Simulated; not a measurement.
# C2NH7, PBE: a self-consistent calculation at fixed positions

Program: an electronic-structure code (development build), plane waves with its own PAW datasets. The system is an isolated atom, molecule or cluster in a periodic box.

## Input

Lengths are in Å, energies in eV and positions fractional. Keys for the starting density, mixing and convergence are left out.

```yaml
crystal:
  lattice:
    - [12.487781, 0.0, 0.0]
    - [0.0, 12.742427, 0.0]
    - [0.0, 0.0, 12.361316]
  atoms:
    - { symbol: C, position: [0.514452812, 0.433054083, 0.462853525] }
    - { symbol: C, position: [0.536066009, 0.544246258, 0.527897256] }
    - { symbol: "N", position: [0.460876385, 0.61319971, 0.487645632] }
    - { symbol: H, position: [0.57496453, 0.454392762, 0.389208738] }
    - { symbol: H, position: [0.443470787, 0.423137823, 0.461594602] }
    - { symbol: H, position: [0.571711372, 0.377567964, 0.511689494] }
    - { symbol: H, position: [0.614732789, 0.560047243, 0.508610595] }
    - { symbol: H, position: [0.524704115, 0.532919348, 0.610791262] }
    - { symbol: H, position: [0.472541589, 0.622432036, 0.401680111] }
    - { symbol: H, position: [0.385267211, 0.573497227, 0.499998153] }
kpoints:
  mp_grid: { grid: [1, 1, 1], shift: [0.0, 0.0, 0.0] }
magnetization:
  spin_polarized: false
scf:
  occupations: { method: fermi_dirac, width: 0.0879 }
  lower_state_search: "off"
hamiltonian:
  pseudopotentials: { kind: paw }
  xc: pbe
basis:
  ecutwfc: 420
```

## Result

- Free energy: -996.2905 eV per cell, -99.6291 eV per atom (its zero depends on the PAW datasets)
- Energy extrapolated to zero smearing: -996.2905 eV per cell
- Valence electrons: 20
- k-points at the start of the run: 1
- Spin: not polarised

Electrons near each atom are the smooth valence density's integral over a sphere (radii in Å: C 1.06, N 1.02, H 0.66). The spheres may overlap, only waves up to 11 Å⁻¹ are summed, and the values aren't ionic charges.

| Atom | Electrons |
|---|---|
| C 1 | 4.52 |
| C 2 | 4.90 |
| N 3 | 5.46 |
| H 4 | 0.74 |
| H 5 | 1.16 |
| H 6 | 0.78 |
| H 7 | 0.97 |
| H 8 | 0.95 |
| H 9 | 0.86 |
| H 10 | 0.86 |

Long-wave Fourier components of the smooth valence density, as its integral over the cell times exp(-iG·r), in electrons:

| h k l | d, Å | Re | Im |
|---|---|---|---|
| 0 1 0 | 12.742 | -16.8 | 2.98 |
| 1 0 0 | 12.488 | -18.5 | 0.54 |
| 0 0 1 | 12.361 | -18.6 | -1.23 |
| 1 1 0 | 8.919 | 16.6 | -3.45 |
| 1 -1 0 | 8.919 | 14.4 | 1.97 |
| 0 1 1 | 8.872 | 15.2 | -1.95 |
| 0 1 -1 | 8.872 | 16.0 | -3.77 |
| 1 0 1 | 8.785 | 17.0 | 0.73 |
| 1 0 -1 | 8.785 | 17.4 | -1.55 |
| 1 1 1 | 7.233 | -14.9 | 2.12 |
| 1 1 -1 | 7.233 | -15.9 | 4.28 |
| 1 -1 1 | 7.233 | -13.5 | -2.59 |
| 1 -1 -1 | 7.233 | -13.2 | -1.40 |
| 0 2 0 | 6.371 | 9.16 | -4.13 |

This state isn't known to be the ground state.
